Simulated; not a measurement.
# Lu4Si4Mn4, r2SCAN: a self-consistent calculation at fixed positions

Program: an electronic-structure code (development build), plane waves with its own PAW datasets. The cell is strained, with displaced atoms. It was generated, and needn't be a real material.

## Input

Lengths are in Å, energies in eV and positions fractional. Keys for the starting density, mixing and convergence are left out.

```yaml
crystal:
  lattice:
    - [6.896215, -0.022999, 0.097888]
    - [-0.013361, 4.049114, -0.005577]
    - [0.112514, -0.011033, 7.98546]
  atoms:
    - { symbol: Lu, position: [0.03937, 0.274083, 0.656844] }
    - { symbol: Lu, position: [0.467576, 0.734615, 0.191246] }
    - { symbol: Lu, position: [0.508382, 0.244409, 0.824177] }
    - { symbol: Lu, position: [0.93758, 0.758166, 0.327763] }
    - { symbol: Si, position: [0.286764, 0.220032, 0.364612] }
    - { symbol: Si, position: [0.227566, 0.754831, 0.88464] }
    - { symbol: Si, position: [0.769507, 0.23793, 0.133903] }
    - { symbol: Si, position: [0.708086, 0.756726, 0.598316] }
    - { symbol: Mn, position: [0.157158, 0.241051, 0.062488] }
    - { symbol: Mn, position: [0.3782, 0.76658, 0.556112] }
    - { symbol: Mn, position: [0.644346, 0.250853, 0.445549] }
    - { symbol: Mn, position: [0.869052, 0.755044, 0.950845] }
kpoints:
  mp_grid: { grid: [3, 5, 3], shift: [0.5, 0.5, 0.0] }
magnetization:
  spin_polarized: false
scf:
  occupations: { method: cold, width: 0.2779 }
  lower_state_search: "off"
hamiltonian:
  pseudopotentials: { kind: paw }
  xc: r2scan
basis:
  ecutwfc: 500
```

## Result

- Free energy: -77148.0922 eV per cell, -6429.0077 eV per atom (its zero depends on the PAW datasets)
- Energy extrapolated to zero smearing: -77148.1063 eV per cell
- Valence electrons: 176
- k-points at the start of the run: 23
- Spin: not polarised

Electrons near each atom are the smooth valence density's integral over a sphere (radii in Å: Lu 1.40, Si 1.40, Mn 1.40). The spheres may overlap, only waves up to 11 Å⁻¹ are summed, and the values aren't ionic charges.

| Atom | Electrons |
|---|---|
| Lu 1 | 22.79 |
| Lu 2 | 22.94 |
| Lu 3 | 22.85 |
| Lu 4 | 22.95 |
| Si 5 | 3.50 |
| Si 6 | 3.48 |
| Si 7 | 3.43 |
| Si 8 | 3.65 |
| Mn 9 | 14.41 |
| Mn 10 | 14.52 |
| Mn 11 | 14.63 |
| Mn 12 | 14.29 |

Long-wave Fourier components of the smooth valence density, as the integral over the cell of the density times exp(-iG·r), in electrons:

| h k l | d, Å | Re | Im |
|---|---|---|---|
| 0 0 1 | 7.983 | -5.22 | -3.96 |
| 1 0 0 | 6.894 | -4.18 | -0.39 |
| 1 0 1 | 5.292 | 1.39 | -5.13 |
| 1 0 -1 | 5.146 | -11.4 | -4.56 |
| 0 1 0 | 4.049 | -0.19 | 0.18 |
| 0 0 2 | 3.991 | -7.70 | -0.88 |
| 0 1 -1 | 3.615 | -45.8 | 0.97 |
| 0 1 1 | 3.607 | 46.7 | -0.86 |
| 1 -1 0 | 3.502 | 6.83 | 0.06 |
| 1 0 2 | 3.497 | -22.7 | -2.60 |
| 1 1 0 | 3.481 | -8.84 | 0.23 |
| 2 0 0 | 3.447 | 51.4 | 10.8 |
| 1 0 -2 | 3.413 | 36.3 | 5.32 |
| 1 -1 1 | 3.226 | 25.5 | -12.0 |

This state isn't known to be the ground state. Spin polarisation was switched off, and a magnetic state may lie much lower.
